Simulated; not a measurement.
# Tl2Yb2Si2S8, PBE: a self-consistent calculation at fixed positions

Program: an electronic-structure code (development build), plane waves with its own PAW datasets. The cell is a known structure type with other elements put in, at an estimated volume. It was generated, and needn't be a real material.

## Input

Lengths are in Å, energies in eV and positions fractional. Keys for the starting density, mixing and convergence are left out.

```yaml
crystal:
  lattice:
    - [6.311394, 0.0, 0.0]
    - [0.0, 6.552218, 0.0]
    - [-2.659159, 0.0, 8.141489]
  atoms:
    - { symbol: Tl, position: [0.2699, 0.1877, 0.0642] }
    - { symbol: Tl, position: [0.7301, 0.6877, 0.9358] }
    - { symbol: Yb, position: [0.23071, 0.16631, 0.54946] }
    - { symbol: Yb, position: [0.76929, 0.66631, 0.45054] }
    - { symbol: Si, position: [0.2179, 0.7034, 0.326] }
    - { symbol: Si, position: [0.7821, 0.2034, 0.674] }
    - { symbol: S, position: [0.0175, 0.4392, 0.2998] }
    - { symbol: S, position: [0.9825, 0.9392, 0.7002] }
    - { symbol: S, position: [0.9751, 0.9384, 0.2815] }
    - { symbol: S, position: [0.0249, 0.4384, 0.7185] }
    - { symbol: S, position: [0.5833, 0.2025, 0.8298] }
    - { symbol: S, position: [0.4167, 0.7025, 0.1702] }
    - { symbol: S, position: [0.4254, 0.7592, 0.569] }
    - { symbol: S, position: [0.5746, 0.2592, 0.431] }
kpoints:
  mp_grid: { grid: [3, 3, 3], shift: [0.0, 0.0, 0.5] }
magnetization:
  spin_polarized: false
scf:
  occupations: { method: gaussian, width: 0.0107 }
  lower_state_search: "off"
hamiltonian:
  pseudopotentials: { kind: paw }
  xc: pbe
basis:
  ecutwfc: 420
```

## Result

- Free energy: -58980.3082 eV per cell, -4212.8792 eV per atom (its zero depends on the PAW datasets)
- Energy extrapolated to zero smearing: -58980.3073 eV per cell
- Valence electrons: 130
- k-points at the start of the run: 10
- Spin: not polarised

Electrons near each atom are the smooth valence density's integral over a sphere (radii in Å: Tl 1.40, Yb 1.40, Si 1.40, S 1.32). The spheres may overlap, only waves up to 11 Å⁻¹ are summed, and the values aren't ionic charges.

| Atom | Electrons |
|---|---|
| Tl 1 | 11.11 |
| Tl 2 | 11.11 |
| Yb 3 | 22.00 |
| Yb 4 | 22.00 |
| Si 5 | 4.25 |
| Si 6 | 4.25 |
| S 7 | 5.46 |
| S 8 | 5.46 |
| S 9 | 5.44 |
| S 10 | 5.44 |
| S 11 | 5.42 |
| S 12 | 5.42 |
| S 13 | 5.46 |
| S 14 | 5.46 |

Long-wave Fourier components of the smooth valence density, as its integral over the cell times exp(-iG·r), in electrons:

| h k l | d, Å | Re | Im |
|---|---|---|---|
| 0 0 1 | 8.142 | -34.2 | 0.00 |
| 1 0 0 | 6.000 | 5.74 | 0.00 |
| 1 0 -1 | 5.758 | -6.61 | 0.00 |
| 0 1 1 | 5.104 | 11.7 | 6.87 |
| 0 1 -1 | 5.104 | -11.7 | -6.87 |
| 1 1 0 | 4.425 | -39.8 | -22.3 |
| 1 -1 0 | 4.425 | 39.8 | -22.3 |
| 1 1 -1 | 4.325 | 13.1 | 12.6 |
| 1 -1 -1 | 4.325 | -13.1 | 12.6 |
| 1 0 1 | 4.242 | -8.23 | 0.00 |
| 0 0 2 | 4.071 | 28.4 | 0.00 |
| 1 0 -2 | 3.994 | 25.0 | 0.00 |
| 1 1 1 | 3.561 | 13.4 | 10.6 |
| 1 -1 1 | 3.561 | -13.4 | 10.6 |

This state isn't known to be the ground state.
